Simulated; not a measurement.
# CdCs, a composed functional: a self-consistent calculation at fixed positions

Program: an electronic-structure code (development build), plane waves with its own PAW datasets. The cell is a known structure type with other elements put in, at an estimated volume. It was generated, and needn't be a real material.

## Input

Lengths are in Å, energies in eV and positions fractional. Keys for the starting density, mixing and convergence are left out.

```yaml
crystal:
  lattice:
    - [0.0, 3.425794, 3.425794]
    - [3.425794, 0.0, 3.425794]
    - [3.425794, 3.425794, 0.0]
  atoms:
    - { symbol: Cd, position: [0.0, 0.0, 0.0] }
    - { symbol: Cs, position: [0.25, 0.25, 0.25] }
kpoints:
  mp_grid: { grid: [3, 3, 3], shift: [0, 0, 0] }
magnetization:
  spin_polarized: false
scf:
  occupations: { method: fermi_dirac }
hamiltonian:
  pseudopotentials: { kind: paw }
  xc:
    exchange: pbe
    correlation: pbe
    exx: [{ coeff: 0.345, omega: 0.567 }, { coeff: 0.135 }]
basis:
  ecutwfc: 420
```

## Result

The hybrid ran on the mesh above. Its free energy and density were then corrected to a 5×5×5 mesh, by adding the change that a PBE run showed between the two meshes.

- Free energy: -13933.2405 eV per cell, -6966.6202 eV per atom (its zero depends on the PAW datasets)
- Valence electrons: 29
- k-points at the start of the run: 4
- Spin: not polarised

Electrons near each atom are the smooth valence density's integral over a sphere (radii in Å: Cd 1.40, Cs 1.40). The spheres may overlap, only waves up to 11 Å⁻¹ are summed, and the values aren't ionic charges.

| Atom | Electrons |
|---|---|
| Cd 1 | 18.87 |
| Cs 2 | 6.79 |

Long-wave Fourier components of the smooth valence density, as its integral over the cell times exp(-iG·r), in electrons:

| h k l | d, Å | Re | Im |
|---|---|---|---|
| 0 0 1 | 3.956 | 15.8 | -4.51 |
| 0 1 0 | 3.956 | 15.8 | -4.51 |
| 1 0 0 | 3.956 | 15.8 | -4.51 |
| 1 1 1 | 3.956 | 15.8 | 4.51 |
| 0 1 1 | 3.426 | 10.8 | 0.00 |
| 1 0 1 | 3.426 | 10.8 | 0.00 |
| 1 1 0 | 3.426 | 10.8 | 0.00 |
| 0 1 -1 | 2.422 | 13.1 | 0.00 |
| 1 0 -1 | 2.422 | 13.1 | 0.00 |
| 1 1 2 | 2.422 | 13.1 | 0.00 |
| 1 -1 0 | 2.422 | 13.1 | 0.00 |
| 1 2 1 | 2.422 | 13.1 | 0.00 |
| 2 1 1 | 2.422 | 13.1 | 0.00 |
| 0 1 2 | 2.066 | 9.62 | 0.76 |

This state isn't known to be the ground state.
